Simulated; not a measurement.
# Os2O6Pb2, r2SCAN: a self-consistent calculation at fixed positions

Program: an electronic-structure code (development build), plane waves with its own PAW datasets. The cell is a known structure type with other elements put in, at an estimated volume. It was generated, and needn't be a real material.

## Input

Lengths are in Å, energies in eV and positions fractional. Keys for the starting density, mixing and convergence are left out.

```yaml
crystal:
  lattice:
    - [0.0, 4.01413252, 4.01413252]
    - [4.01413252, 0.0, 4.01413252]
    - [4.01413252, 4.01413252, 0.0]
  symmetry: { detect: false, time_reversal: true }
  atoms:
    - { symbol: Os, position: [0.0, 0.0, 0.0], spin: 4.0 }
    - { symbol: Os, position: [0.5, 0.5, 0.5], spin: -4.0 }
    - { symbol: O, position: [0.75, 0.25, 0.25] }
    - { symbol: O, position: [0.25, 0.75, 0.75] }
    - { symbol: O, position: [0.25, 0.75, 0.25] }
    - { symbol: O, position: [0.75, 0.25, 0.75] }
    - { symbol: O, position: [0.25, 0.25, 0.75] }
    - { symbol: O, position: [0.75, 0.75, 0.25] }
    - { symbol: Pb, position: [0.25, 0.25, 0.25] }
    - { symbol: Pb, position: [0.75, 0.75, 0.75] }
kpoints:
  mp_grid: { grid: [4, 4, 4], shift: [0.0, 0.0, 0.0] }
magnetization:
  spin_polarized: true
scf:
  occupations: { method: gaussian, width: 0.0372 }
hamiltonian:
  pseudopotentials: { kind: paw }
  xc: r2scan
basis:
  ecutwfc: 500
```

## Result

- Free energy: -50042.6063 eV per cell, -5004.2606 eV per atom (its zero depends on the PAW datasets)
- Energy extrapolated to zero smearing: -50042.6054 eV per cell
- Valence electrons: 96
- k-points at the start of the run: 36
- Spin: collinear
- Total spin moment of the cell: about 3.9 μB

Electrons near each atom are the smooth valence density's integral over a sphere (radii in Å: Os 1.40, O 0.95, Pb 1.40). The spheres may overlap, only waves up to 11 Å⁻¹ are summed, and the values aren't ionic charges. The spin moments are the program's own, from other spheres that don't overlap.

| Atom | Electrons | Spin moment, μB |
|---|---|---|
| Os 1 | 15.23 | 0.95 |
| Os 2 | 15.23 | 0.95 |
| O 3 | 5.74 | 0.17 |
| O 4 | 5.74 | 0.17 |
| O 5 | 5.74 | 0.17 |
| O 6 | 5.74 | 0.17 |
| O 7 | 5.74 | 0.17 |
| O 8 | 5.74 | 0.17 |
| Pb 9 | 11.74 | 0.01 |
| Pb 10 | 11.74 | 0.01 |

Long-wave Fourier components of the smooth valence density, as its integral over the cell times exp(-iG·r), in electrons:

| h k l | d, Å | Re | Im |
|---|---|---|---|
| 0 1 1 | 4.014 | 13.9 | 0.00 |
| 1 0 1 | 4.014 | 13.9 | 0.00 |
| 1 1 0 | 4.014 | 13.9 | 0.00 |
| 0 1 -1 | 2.838 | 22.2 | 0.00 |
| 1 0 -1 | 2.838 | 22.2 | 0.00 |
| 1 1 2 | 2.838 | 22.2 | 0.00 |
| 1 2 1 | 2.838 | 22.2 | 0.00 |
| 1 -1 0 | 2.838 | 22.2 | 0.00 |
| 2 1 1 | 2.838 | 22.2 | 0.00 |
| 0 0 2 | 2.318 | -19.5 | 0.00 |
| 0 2 0 | 2.318 | -19.5 | 0.00 |
| 2 0 0 | 2.318 | -19.5 | 0.00 |
| 2 2 2 | 2.318 | -19.5 | 0.00 |
| 0 2 2 | 2.007 | 37.1 | 0.00 |

This state isn't known to be the ground state.
